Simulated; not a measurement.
# Si2Ru3Sm, r2SCAN: a self-consistent calculation at fixed positions

Program: an electronic-structure code (development build), plane waves with its own PAW datasets. The cell is a known structure type with other elements put in, at an estimated volume. It was generated, and needn't be a real material.

## Input

Lengths are in Å, energies in eV and positions fractional. Keys for the starting density, mixing and convergence are left out.

```yaml
crystal:
  lattice:
    - [5.86328, 0.0, 0.0]
    - [-2.93164, 5.077753, 0.0]
    - [0.0, 0.0, 3.174178]
  atoms:
    - { symbol: Si, position: [0.3333, 0.6667, 0.0] }
    - { symbol: Si, position: [0.6666, 0.3333, 0.0] }
    - { symbol: Ru, position: [0.5, 0.0, 0.5] }
    - { symbol: Ru, position: [0.5, 0.5, 0.5] }
    - { symbol: Ru, position: [0.0, 0.5, 0.5] }
    - { symbol: Sm, position: [0.0, 0.0, 0.0] }
kpoints:
  mp_grid: { grid: [4, 4, 6], shift: [0.0, 0.0, 0.0] }
magnetization:
  spin_polarized: false
scf:
  occupations: { method: methfessel_paxton, width: 0.0361 }
hamiltonian:
  pseudopotentials: { kind: paw }
  xc: r2scan
basis:
  ecutwfc: 500
```

## Result

- Free energy: -27206.8809 eV per cell, -4534.4801 eV per atom (its zero depends on the PAW datasets)
- Energy extrapolated to zero smearing: -27206.8810 eV per cell
- Valence electrons: 72
- k-points at the start of the run: 52 (the crystal's symmetry wasn't imposed)
- Spin: not polarised

Electrons near each atom are the smooth valence density's integral over a sphere (radii in Å: Si 1.40, Ru 1.40, Sm 1.40). The spheres may overlap, only waves up to 11 Å⁻¹ are summed, and the values aren't ionic charges.

| Atom | Electrons |
|---|---|
| Si 1 | 4.49 |
| Si 2 | 4.49 |
| Ru 3 | 15.59 |
| Ru 4 | 15.59 |
| Ru 5 | 15.59 |
| Sm 6 | 13.67 |

Long-wave Fourier components of the smooth valence density, as its integral over the cell times exp(-iG·r), in electrons:

| h k l | d, Å | Re | Im |
|---|---|---|---|
| 0 1 0 | 5.078 | -3.43 | 0.00 |
| 1 0 0 | 5.078 | -3.43 | 0.00 |
| 1 -1 0 | 5.078 | -3.43 | 0.00 |
| 0 0 1 | 3.174 | -19.0 | 0.00 |
| 1 1 0 | 2.932 | 0.80 | 0.00 |
| 1 -2 0 | 2.932 | 0.80 | 0.00 |
| 2 -1 0 | 2.932 | 0.80 | 0.00 |
| 0 1 1 | 2.692 | 15.7 | 0.00 |
| 0 1 -1 | 2.692 | 15.7 | 0.00 |
| 1 0 1 | 2.692 | 15.7 | 0.00 |
| 1 0 -1 | 2.692 | 15.7 | 0.00 |
| 1 -1 1 | 2.692 | 15.7 | 0.00 |
| 1 -1 -1 | 2.692 | 15.7 | 0.00 |
| 0 2 0 | 2.539 | 30.8 | 0.00 |

This state isn't known to be the ground state.
